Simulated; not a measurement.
# Se8Cu3Ce4, PBE: a self-consistent calculation at fixed positions

Program: an electronic-structure code (development build), plane waves with its own PAW datasets. The cell is a crystal's, with a point defect. It was generated, and needn't be a real material.

## Input

Lengths are in Å, energies in eV and positions fractional. Keys for the starting density, mixing and convergence are left out.

```yaml
crystal:
  lattice:
    - [6.803037, -0.003515, 0.093837]
    - [-0.003914, 7.286795, -0.031908]
    - [-0.828699, -0.029625, 6.974726]
  atoms:
    - { symbol: Se, position: [0.584147, 0.282423, 0.998904] }
    - { symbol: Se, position: [0.414381, 0.762786, 0.496588] }
    - { symbol: Se, position: [0.432057, 0.726773, 0.99539] }
    - { symbol: Se, position: [0.597907, 0.232794, 0.497402] }
    - { symbol: Se, position: [0.105503, 0.384962, 0.2848] }
    - { symbol: Se, position: [0.89486, 0.872777, 0.22238] }
    - { symbol: Se, position: [0.899916, 0.61439, 0.719839] }
    - { symbol: Se, position: [0.099882, 0.108369, 0.774037] }
    - { symbol: Cu, position: [0.076116, 0.660994, 0.057215] }
    - { symbol: Cu, position: [0.936621, 0.160171, 0.462954] }
    - { symbol: Cu, position: [0.933212, 0.336121, 0.949349] }
    - { symbol: Ce, position: [0.296581, 0.060559, 0.202134] }
    - { symbol: Ce, position: [0.69806, 0.55604, 0.289668] }
    - { symbol: Ce, position: [0.700234, 0.953127, 0.808612] }
    - { symbol: Ce, position: [0.302643, 0.454844, 0.687625] }
kpoints:
  mp_grid: { grid: [3, 3, 3], shift: [0.0, 0.0, 0.0] }
magnetization:
  spin_polarized: false
scf:
  occupations: { method: fermi_dirac }
  lower_state_search: "off"
hamiltonian:
  pseudopotentials: { kind: paw }
  xc: pbe
basis:
  ecutwfc: 420
```

## Result

- Free energy: -89949.8891 eV per cell, -5996.6593 eV per atom (its zero depends on the PAW datasets)
- Energy extrapolated to zero smearing: -89949.3731 eV per cell
- Valence electrons: 233
- k-points at the start of the run: 14
- Spin: not polarised

Electrons near each atom are the smooth valence density's integral over a sphere (radii in Å: Se 1.40, Cu 1.40, Ce 1.40). The spheres may overlap, only waves up to 11 Å⁻¹ are summed, and the values aren't ionic charges.

| Atom | Electrons |
|---|---|
| Se 1 | 15.17 |
| Se 2 | 15.11 |
| Se 3 | 15.17 |
| Se 4 | 15.16 |
| Se 5 | 15.22 |
| Se 6 | 15.16 |
| Se 7 | 15.08 |
| Se 8 | 15.13 |
| Cu 9 | 18.57 |
| Cu 10 | 18.59 |
| Cu 11 | 18.59 |
| Ce 12 | 9.30 |
| Ce 13 | 9.35 |
| Ce 14 | 9.31 |
| Ce 15 | 9.31 |

Long-wave Fourier components of the smooth valence density, as its integral over the cell times exp(-iG·r), in electrons:

| h k l | d, Å | Re | Im |
|---|---|---|---|
| 0 1 0 | 7.287 | -12.1 | -14.0 |
| 0 0 1 | 6.985 | 15.4 | -5.33 |
| 1 0 0 | 6.767 | 33.0 | 8.25 |
| 1 0 -1 | 5.135 | 14.9 | -1.30 |
| 0 1 -1 | 5.064 | -22.0 | 15.1 |
| 0 1 1 | 5.021 | -9.33 | 13.9 |
| 1 -1 0 | 4.963 | -19.1 | 18.2 |
| 1 1 0 | 4.953 | 8.25 | -10.2 |
| 1 0 1 | 4.625 | 8.11 | -8.02 |
| 1 1 -1 | 4.207 | -17.5 | 8.22 |
| 1 -1 -1 | 4.188 | -13.7 | -14.9 |
| 1 -1 1 | 3.917 | -19.8 | -17.1 |
| 1 1 1 | 3.892 | -0.14 | 7.19 |
| 0 2 0 | 3.643 | -43.7 | -15.0 |

This state isn't known to be the ground state.
